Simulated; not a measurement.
# BaF6W, r2SCAN +U with spin-orbit coupling: a self-consistent calculation at fixed positions

Program: an electronic-structure code (development build), plane waves with its own PAW datasets. The cell is a known structure type with other elements put in, at an estimated volume. It was generated, and needn't be a real material.

## Input

Lengths are in Å, energies in eV and positions fractional. Keys for the starting density, mixing and convergence are left out.

```yaml
crystal:
  lattice:
    - [3.719497, 2.147451, 2.415033]
    - [-3.719497, 2.147451, 2.415033]
    - [0.0, -4.294902, 2.415033]
  atoms:
    - { symbol: Ba, position: [0.5, 0.5, 0.5] }
    - { symbol: F, position: [0.26, 0.897, 0.26] }
    - { symbol: F, position: [0.26, 0.26, 0.897] }
    - { symbol: F, position: [0.897, 0.26, 0.26] }
    - { symbol: F, position: [0.74, 0.103, 0.74] }
    - { symbol: F, position: [0.103, 0.74, 0.74] }
    - { symbol: F, position: [0.74, 0.74, 0.103] }
    - { symbol: W, position: [0.0, 0.0, 0.0], spin: 1, spin_axis: [0.75487, 0.43582, 0.49013] }
kpoints:
  mp_grid: { grid: [4, 4, 4], shift: [0.0, 0.0, 0.0] }
magnetization:
  noncollinear: true
  spin_orbit: true
scf:
  occupations: { method: gaussian, width: 0.0624 }
hamiltonian:
  pseudopotentials: { kind: paw_fr }
  xc: r2scan
  hubbard:
    projectors: all-electron-ortho-atomic
    sites: [{ species: W, l: d, u_eff: 3.89 }]
basis:
  ecutwfc: 500
```

## Result

- Free energy: -21186.8745 eV per cell, -2648.3593 eV per atom (its zero depends on the PAW datasets)
- Energy extrapolated to zero smearing: -21186.8745 eV per cell
- Valence electrons: 66
- k-points at the start of the run: 36
- Spin: spinor wavefunctions
- Total spin moment of the cell: about (1.5, 0.8, 1.0) μB

Electrons near each atom are the smooth valence density's integral over a sphere (radii in Å: Ba 1.40, F 0.96, W 1.40). The spheres may overlap, only waves up to 11 Å⁻¹ are summed, and the values aren't ionic charges. The spin moments are the program's own, under a smooth weight round each atom that overlaps its neighbours', so an atom can show some of a neighbour's spin and they needn't add up to the total.

| Atom | Electrons | Spin moment (x, y, z), μB |
|---|---|---|
| Ba 1 | 7.28 | 0.00, 0.00, 0.00 |
| F 2 | 6.85 | 0.14, 0.07, 0.09 |
| F 3 | 6.85 | 0.15, 0.09, 0.10 |
| F 4 | 6.85 | 0.12, 0.07, 0.08 |
| F 5 | 6.85 | 0.14, 0.07, 0.09 |
| F 6 | 6.85 | 0.12, 0.07, 0.08 |
| F 7 | 6.85 | 0.15, 0.09, 0.10 |
| W 8 | 14.06 | 0.93, 0.52, 0.61 |

Eigenvalues of the Hubbard occupation matrices (spin and orbital together):

- W 8 5d: 0.16 0.16 0.18 0.20 0.27 0.27 0.28 0.28 0.97 0.97

Long-wave Fourier components of the smooth valence density, as its integral over the cell times exp(-iG·r), in electrons:

| h k l | d, Å | Re | Im |
|---|---|---|---|
| 1 0 0 | 4.814 | 12.8 | 0.00 |
| 0 1 0 | 4.814 | 12.8 | 0.00 |
| 0 0 1 | 4.814 | 12.9 | 0.00 |
| 1 -1 0 | 3.720 | 9.75 | 0.00 |
| 1 0 -1 | 3.720 | 9.77 | 0.00 |
| 0 1 -1 | 3.720 | 9.78 | 0.00 |
| 1 0 1 | 3.158 | 12.6 | 0.00 |
| 0 1 1 | 3.158 | 12.6 | 0.00 |
| 1 1 0 | 3.158 | 12.5 | 0.00 |
| 1 -1 1 | 2.943 | 13.4 | 0.00 |
| 1 -1 -1 | 2.943 | 13.4 | 0.00 |
| 1 1 -1 | 2.943 | 13.4 | 0.00 |
| 1 1 1 | 2.415 | -21.6 | 0.00 |
| 2 0 0 | 2.407 | -8.90 | 0.00 |

This state isn't known to be the ground state.
